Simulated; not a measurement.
# Dy2F4, PBE: a self-consistent calculation at fixed positions

Program: an electronic-structure code (development build), plane waves with its own PAW datasets. The cell is a known structure type with other elements put in, at an estimated volume. It was generated, and needn't be a real material.

## Input

Lengths are in Å, energies in eV and positions fractional. Keys for the starting density, mixing and convergence are left out.

```yaml
crystal:
  lattice:
    - [4.79612417, 0.0, 0.0]
    - [0.0, 5.85939364, 0.0]
    - [0.0, 0.0, 3.55744577]
  atoms:
    - { symbol: Dy, position: [0.0, 0.0, 0.0], spin: 5.0 }
    - { symbol: Dy, position: [0.5, 0.5, 0.5], spin: -5.0 }
    - { symbol: F, position: [0.133, 0.4156, 0.0] }
    - { symbol: F, position: [0.867, 0.5844, 0.0] }
    - { symbol: F, position: [0.633, 0.0844, 0.5] }
    - { symbol: F, position: [0.367, 0.9156, 0.5] }
kpoints:
  mp_grid: { grid: [4, 3, 5], shift: [0.5, 0.0, 0.0] }
magnetization:
  spin_polarized: true
scf:
  occupations: { method: fermi_dirac, width: 0.1186 }
hamiltonian:
  pseudopotentials: { kind: paw }
  xc: pbe
basis:
  ecutwfc: 420
```

## Result

- Free energy: -24445.8706 eV per cell, -4074.3118 eV per atom (its zero depends on the PAW datasets)
- Energy extrapolated to zero smearing: -24445.7454 eV per cell
- Valence electrons: 68
- k-points at the start of the run: 18
- Spin: collinear
- Total spin moment of the cell: about 0.0 μB

Electrons near each atom are the smooth valence density's integral over a sphere (radii in Å: Dy 1.40, F 0.96). The spheres may overlap, only waves up to 11 Å⁻¹ are summed, and the values aren't ionic charges. The spin moments are the program's own, from other spheres that don't overlap.

| Atom | Electrons | Spin moment, μB |
|---|---|---|
| Dy 1 | 17.76 | 4.26 |
| Dy 2 | 17.76 | -4.26 |
| F 3 | 6.76 | 0.00 |
| F 4 | 6.76 | 0.00 |
| F 5 | 6.76 | 0.00 |
| F 6 | 6.76 | 0.00 |

Long-wave Fourier components of the smooth valence density, as its integral over the cell times exp(-iG·r), in electrons:

| h k l | d, Å | Re | Im |
|---|---|---|---|
| 1 1 0 | 3.711 | 15.1 | 0.00 |
| 1 -1 0 | 3.711 | 15.1 | 0.00 |
| 0 1 1 | 3.041 | 6.59 | 0.00 |
| 0 1 -1 | 3.041 | 6.59 | 0.00 |
| 0 2 0 | 2.930 | 35.5 | 0.00 |
| 1 0 1 | 2.857 | 38.8 | 0.00 |
| 1 0 -1 | 2.857 | 38.8 | 0.00 |
| 1 1 1 | 2.568 | -7.65 | 0.00 |
| 1 1 -1 | 2.568 | -7.65 | 0.00 |
| 1 -1 1 | 2.568 | 7.65 | 0.00 |
| 1 -1 -1 | 2.568 | 7.65 | 0.00 |
| 1 2 0 | 2.500 | 12.9 | 0.00 |
| 1 -2 0 | 2.500 | -12.9 | 0.00 |
| 2 0 0 | 2.398 | 19.2 | 0.00 |

This state isn't known to be the ground state. An open f shell has many self-consistent states, and a run often ends in a higher one.
